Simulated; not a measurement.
# La3Mg3Se3, revPBE: a self-consistent calculation at fixed positions

Program: an electronic-structure code (development build), plane waves with its own PAW datasets. The cell is a known structure type with other elements put in, at an estimated volume. It was generated, and needn't be a real material.

## Input

Lengths are in Å, energies in eV and positions fractional. Keys for the starting density, mixing and convergence are left out.

```yaml
crystal:
  lattice:
    - [7.782392, 0.0, 0.0]
    - [-3.891196, 6.739752, 0.0]
    - [0.0, 0.0, 4.75968]
  atoms:
    - { symbol: La, position: [0.42374, 0.0, 0.0] }
    - { symbol: La, position: [0.57626, 0.57626, 0.0] }
    - { symbol: La, position: [0.0, 0.42374, 0.0] }
    - { symbol: Mg, position: [0.7552, 0.0, 0.5] }
    - { symbol: Mg, position: [0.2448, 0.2448, 0.5] }
    - { symbol: Mg, position: [0.0, 0.7552, 0.5] }
    - { symbol: Se, position: [0.0, 0.0, 0.0] }
    - { symbol: Se, position: [0.6667, 0.3333, 0.5] }
    - { symbol: Se, position: [0.3333, 0.6667, 0.5] }
kpoints:
  mp_grid: { grid: [3, 3, 4], shift: [0.0, 0.0, 0.5] }
magnetization:
  spin_polarized: false
scf:
  occupations: { method: fermi_dirac }
  lower_state_search: "off"
hamiltonian:
  pseudopotentials: { kind: paw }
  xc: revpbe
total_charge: 1
basis:
  ecutwfc: 420
```

## Result

- Free energy: -40985.1127 eV per cell, -4553.9014 eV per atom (its zero depends on the PAW datasets)
- Energy extrapolated to zero smearing: -40984.9632 eV per cell
- Valence electrons: 110
- k-points at the start of the run: 8
- Spin: not polarised

Electrons near each atom are the smooth valence density's integral over a sphere (radii in Å: La 1.40, Mg 1.40, Se 1.40). The spheres may overlap, only waves up to 11 Å⁻¹ are summed, and the values aren't ionic charges.

| Atom | Electrons |
|---|---|
| La 1 | 8.14 |
| La 2 | 8.14 |
| La 3 | 8.14 |
| Mg 4 | 8.77 |
| Mg 5 | 8.77 |
| Mg 6 | 8.77 |
| Se 7 | 14.83 |
| Se 8 | 14.93 |
| Se 9 | 14.93 |

Long-wave Fourier components of the smooth valence density, as its integral over the cell times exp(-iG·r), in electrons:

| h k l | d, Å | Re | Im |
|---|---|---|---|
| 1 0 0 | 6.740 | 3.00 | 0.00 |
| 0 1 0 | 6.740 | 3.00 | 0.00 |
| 1 -1 0 | 6.740 | 2.99 | 0.00 |
| 0 0 1 | 4.760 | -17.8 | 0.00 |
| 1 1 0 | 3.891 | 23.4 | 5.13 |
| 2 -1 0 | 3.891 | 23.4 | -5.13 |
| 1 -2 0 | 3.891 | 23.4 | 5.13 |
| 0 1 1 | 3.888 | 12.3 | 0.00 |
| 0 1 -1 | 3.888 | 12.3 | 0.00 |
| 1 0 1 | 3.888 | 12.3 | 0.00 |
| 1 0 -1 | 3.888 | 12.3 | 0.00 |
| 1 -1 1 | 3.888 | 12.3 | 0.00 |
| 1 -1 -1 | 3.888 | 12.3 | 0.00 |
| 2 0 0 | 3.370 | 2.76 | 0.00 |

This state isn't known to be the ground state.
